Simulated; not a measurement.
# GeLiAl, r2SCAN: a self-consistent calculation at fixed positions

Program: an electronic-structure code (development build), plane waves with its own PAW datasets. The cell is strained, with displaced atoms. It was generated, and needn't be a real material.

## Input

Lengths are in Å, energies in eV and positions fractional. Keys for the starting density, mixing and convergence are left out.

```yaml
crystal:
  lattice:
    - [-0.044834, 2.965954, 2.958035]
    - [3.023623, -0.07275, 2.985951]
    - [2.975665, 2.945912, -0.024792]
  atoms:
    - { symbol: Ge, position: [0.516548, 0.515457, 0.510214] }
    - { symbol: Li, position: [0.858187, 0.745309, 0.693682] }
    - { symbol: Al, position: [0.289103, 0.151587, 0.269005] }
kpoints:
  mp_grid: { grid: [5, 5, 5], shift: [0.5, 0.0, 0.5] }
magnetization:
  spin_polarized: false
scf:
  occupations: { method: cold, width: 0.025 }
  lower_state_search: "off"
hamiltonian:
  pseudopotentials: { kind: paw }
  xc: r2scan
basis:
  ecutwfc: 500
```

## Result

- Free energy: -5048.6043 eV per cell, -1682.8681 eV per atom (its zero depends on the PAW datasets)
- Energy extrapolated to zero smearing: -5048.6043 eV per cell
- Valence electrons: 20
- k-points at the start of the run: 63
- Spin: not polarised

Electrons near each atom are the smooth valence density's integral over a sphere (radii in Å: Ge 1.40, Li 1.40, Al 1.40). The spheres may overlap, only waves up to 11 Å⁻¹ are summed, and the values aren't ionic charges.

| Atom | Electrons |
|---|---|
| Ge 1 | 13.28 |
| Li 2 | 2.98 |
| Al 3 | 2.10 |

Long-wave Fourier components of the smooth valence density, as the integral over the cell of the density times exp(-iG·r), in electrons:

| h k l | d, Å | Re | Im |
|---|---|---|---|
| 0 1 0 | 3.520 | -10.2 | 2.38 |
| 1 0 0 | 3.477 | -9.44 | 1.84 |
| 0 0 1 | 3.447 | -11.3 | 1.77 |
| 1 1 1 | 3.409 | -10.8 | 1.56 |
| 0 1 1 | 3.021 | 7.52 | -2.53 |
| 1 0 1 | 2.991 | 7.42 | -0.86 |
| 1 1 0 | 2.984 | 7.66 | -0.98 |
| 1 -1 0 | 2.159 | 8.72 | -0.96 |
| 0 1 -1 | 2.131 | 8.92 | -0.83 |
| 1 2 1 | 2.124 | 8.46 | -3.16 |
| 1 0 -1 | 2.122 | 8.28 | -1.60 |
| 2 1 1 | 2.094 | 7.78 | -3.94 |
| 1 1 2 | 2.093 | 8.61 | -2.35 |
| 0 2 1 | 1.837 | -5.75 | 0.36 |

This state isn't known to be the ground state.
